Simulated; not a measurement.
# Ag, r2SCAN: a self-consistent calculation at fixed positions

Program: an electronic-structure code (development build), plane waves with its own PAW datasets. The cell is a known structure type with other elements put in, at an estimated volume. It was generated, and needn't be a real material.

## Input

Lengths are in Å, energies in eV and positions fractional. Keys for the starting density, mixing and convergence are left out.

```yaml
crystal:
  lattice:
    - [-1.844477, 1.844477, 1.521634]
    - [1.844477, -1.844477, 1.521634]
    - [1.844477, 1.844477, -1.521634]
  atoms:
    - { symbol: Ag, position: [0.0, 0.0, 0.0] }
kpoints:
  mp_grid: { grid: [8, 8, 7], shift: [0.0, 0.0, 0.0] }
magnetization:
  spin_polarized: false
scf:
  occupations: { method: gaussian, width: 0.0107 }
  lower_state_search: "off"
hamiltonian:
  pseudopotentials: { kind: paw }
  xc: r2scan
basis:
  ecutwfc: 500
```

## Result

- Free energy: -7603.7732 eV per cell, -7603.7732 eV per atom (its zero depends on the PAW datasets)
- Energy extrapolated to zero smearing: -7603.7732 eV per cell
- Valence electrons: 19
- k-points at the start of the run: 129
- Spin: not polarised

Electrons near each atom are the smooth valence density's integral over a sphere (radii in Å: Ag 1.40). The spheres may overlap, only waves up to 11 Å⁻¹ are summed, and the values aren't ionic charges.

| Atom | Electrons |
|---|---|
| Ag 1 | 17.94 |

Long-wave Fourier components of the smooth valence density, as its integral over the cell times exp(-iG·r), in electrons:

| h k l | d, Å | Re | Im |
|---|---|---|---|
| 0 0 1 | 2.608 | 11.3 | 0.00 |
| 1 -1 0 | 2.608 | 11.3 | 0.00 |
| 0 1 0 | 2.348 | 10.2 | 0.00 |
| 0 1 -1 | 2.348 | 10.2 | 0.00 |
| 1 0 0 | 2.348 | 10.2 | 0.00 |
| 1 0 -1 | 2.348 | 10.2 | 0.00 |
| 1 -1 1 | 1.845 | 7.47 | 0.00 |
| 1 -1 -1 | 1.845 | 7.47 | 0.00 |
| 1 1 -1 | 1.522 | 5.23 | 0.00 |
| 0 1 1 | 1.450 | 4.68 | 0.00 |
| 0 1 -2 | 1.450 | 4.68 | 0.00 |
| 1 0 1 | 1.450 | 4.68 | 0.00 |
| 1 0 -2 | 1.450 | 4.68 | 0.00 |
| 1 -2 0 | 1.450 | 4.68 | 0.00 |

This state isn't known to be the ground state.
